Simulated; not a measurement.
# Na4Si2P4, PBE: a self-consistent calculation at fixed positions

Program: an electronic-structure code (development build), plane waves with its own PAW datasets. The cell is a known structure type with other elements put in, then strained and with its atoms displaced. It was generated, and needn't be a real material.

## Input

Lengths are in Å, energies in eV and positions fractional. Keys for the starting density, mixing and convergence are left out.

```yaml
crystal:
  lattice:
    - [-0.05168, 0.027502, 5.341685]
    - [6.223853, -3.238204, 2.595366]
    - [6.333408, 3.347771, -2.713198]
  atoms:
    - { symbol: Na, position: [0.293102, 0.022628, 0.649877] }
    - { symbol: Na, position: [0.605985, 0.96928, 0.288859] }
    - { symbol: Na, position: [0.185697, 0.663081, 0.043914] }
    - { symbol: Na, position: [0.876685, 0.312817, 0.986483] }
    - { symbol: Si, position: [0.267952, 0.503811, 0.490992] }
    - { symbol: Si, position: [0.739621, 0.471708, 0.511833] }
    - { symbol: P, position: [0.38286, 0.744749, 0.408721] }
    - { symbol: P, position: [0.664446, 0.262313, 0.581758] }
    - { symbol: P, position: [0.196102, 0.421583, 0.73232] }
    - { symbol: P, position: [0.84905, 0.540345, 0.266402] }
kpoints:
  mp_grid: { grid: [4, 3, 3], shift: [0.5, 0.5, 0.5] }
magnetization:
  spin_polarized: false
scf:
  occupations: { method: gaussian, width: 0.0268 }
  lower_state_search: "off"
hamiltonian:
  pseudopotentials: { kind: paw }
  xc: pbe
basis:
  ecutwfc: 420
```

## Result

- Free energy: -10234.3795 eV per cell, -1023.4380 eV per atom (its zero depends on the PAW datasets)
- Energy extrapolated to zero smearing: -10234.3795 eV per cell
- Valence electrons: 64
- k-points at the start of the run: 18
- Spin: not polarised

Electrons near each atom are the smooth valence density's integral over a sphere (radii in Å: Na 1.40, Si 1.40, P 1.39). The spheres may overlap, only waves up to 11 Å⁻¹ are summed, and the values aren't ionic charges.

| Atom | Electrons |
|---|---|
| Na 1 | 8.19 |
| Na 2 | 8.29 |
| Na 3 | 8.22 |
| Na 4 | 8.20 |
| Si 5 | 5.12 |
| Si 6 | 5.54 |
| P 7 | 5.29 |
| P 8 | 5.63 |
| P 9 | 5.01 |
| P 10 | 4.94 |

Long-wave Fourier components of the smooth valence density, as its integral over the cell times exp(-iG·r), in electrons:

| h k l | d, Å | Re | Im |
|---|---|---|---|
| 0 1 1 | 6.277 | 5.59 | 0.07 |
| 0 0 1 | 5.894 | -4.34 | -2.96 |
| 0 1 0 | 5.809 | -4.96 | -1.45 |
| 1 0 -1 | 4.949 | 3.64 | -2.30 |
| 1 1 0 | 4.881 | -1.39 | -5.33 |
| 1 0 0 | 4.176 | -1.13 | -4.00 |
| 1 1 -1 | 4.134 | 0.47 | -0.57 |
| 0 1 2 | 3.565 | -14.9 | -3.96 |
| 0 2 1 | 3.508 | -14.1 | -2.34 |
| 1 0 -2 | 3.494 | 18.4 | 0.33 |
| 1 -1 -1 | 3.483 | -16.3 | -0.06 |
| 1 1 1 | 3.471 | 11.8 | 5.70 |
| 1 2 0 | 3.412 | -18.1 | -3.61 |
| 1 -1 -2 | 3.325 | 2.22 | -0.46 |

This state isn't known to be the ground state.
